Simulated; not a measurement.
# Tl4Sn2Ga10, r2SCAN: a self-consistent calculation at fixed positions

Program: an electronic-structure code (development build), plane waves with its own PAW datasets. The cell is a known structure type with other elements put in, at an estimated volume. It was generated, and needn't be a real material.

## Input

Lengths are in Å, energies in eV and positions fractional. Keys for the starting density, mixing and convergence are left out.

```yaml
crystal:
  lattice:
    - [7.678026, 0.0, 0.0]
    - [0.0, 11.011602, 0.0]
    - [0.0, 0.0, 3.874803]
  atoms:
    - { symbol: Tl, position: [0.4336, 0.16937, 0.5] }
    - { symbol: Tl, position: [0.5664, 0.83063, 0.5] }
    - { symbol: Tl, position: [0.9336, 0.33063, 0.5] }
    - { symbol: Tl, position: [0.0664, 0.66937, 0.5] }
    - { symbol: Sn, position: [0.0, 0.0, 0.0] }
    - { symbol: Sn, position: [0.5, 0.5, 0.0] }
    - { symbol: Ga, position: [0.81432, 0.07439, 0.5] }
    - { symbol: Ga, position: [0.18568, 0.92561, 0.5] }
    - { symbol: Ga, position: [0.31432, 0.42561, 0.5] }
    - { symbol: Ga, position: [0.68568, 0.57439, 0.5] }
    - { symbol: Ga, position: [0.15009, 0.2012, 0.0] }
    - { symbol: Ga, position: [0.84991, 0.7988, 0.0] }
    - { symbol: Ga, position: [0.65009, 0.2988, 0.0] }
    - { symbol: Ga, position: [0.34991, 0.7012, 0.0] }
    - { symbol: Ga, position: [0.5, 0.0, 0.0] }
    - { symbol: Ga, position: [0.0, 0.5, 0.0] }
kpoints:
  mp_grid: { grid: [3, 2, 5], shift: [0.0, 0.5, 0.0] }
magnetization:
  spin_polarized: false
scf:
  occupations: { method: fermi_dirac }
  lower_state_search: "off"
hamiltonian:
  pseudopotentials: { kind: paw }
  xc: r2scan
basis:
  ecutwfc: 500
```

## Result

- Free energy: -95806.9175 eV per cell, -5987.9323 eV per atom (its zero depends on the PAW datasets)
- Energy extrapolated to zero smearing: -95806.8233 eV per cell
- Valence electrons: 210
- k-points at the start of the run: 6
- Spin: not polarised

Electrons near each atom are the smooth valence density's integral over a sphere (radii in Å: Tl 1.40, Sn 1.40, Ga 1.40). The spheres may overlap, only waves up to 11 Å⁻¹ are summed, and the values aren't ionic charges.

| Atom | Electrons |
|---|---|
| Tl 1 | 11.44 |
| Tl 2 | 11.44 |
| Tl 3 | 11.44 |
| Tl 4 | 11.44 |
| Sn 5 | 12.80 |
| Sn 6 | 12.80 |
| Ga 7 | 12.03 |
| Ga 8 | 12.03 |
| Ga 9 | 12.03 |
| Ga 10 | 12.03 |
| Ga 11 | 11.93 |
| Ga 12 | 11.93 |
| Ga 13 | 11.93 |
| Ga 14 | 11.93 |
| Ga 15 | 11.93 |
| Ga 16 | 11.93 |

Long-wave Fourier components of the smooth valence density, as its integral over the cell times exp(-iG·r), in electrons:

| h k l | d, Å | Re | Im |
|---|---|---|---|
| 1 1 0 | 6.298 | 5.99 | 0.00 |
| 1 -1 0 | 6.298 | 5.99 | 0.00 |
| 0 2 0 | 5.506 | 13.5 | 0.00 |
| 1 2 0 | 4.474 | -1.24 | 0.00 |
| 1 -2 0 | 4.474 | 1.24 | 0.00 |
| 0 0 1 | 3.875 | 5.44 | 0.00 |
| 2 0 0 | 3.839 | 22.3 | 0.00 |
| 2 1 0 | 3.625 | -1.66 | 0.00 |
| 2 -1 0 | 3.625 | 1.66 | 0.00 |
| 1 3 0 | 3.312 | 11.3 | 0.00 |
| 1 -3 0 | 3.312 | 11.3 | 0.00 |
| 1 1 1 | 3.300 | 5.58 | 0.00 |
| 1 1 -1 | 3.300 | 5.58 | 0.00 |
| 1 -1 1 | 3.300 | 5.58 | 0.00 |

This state isn't known to be the ground state.
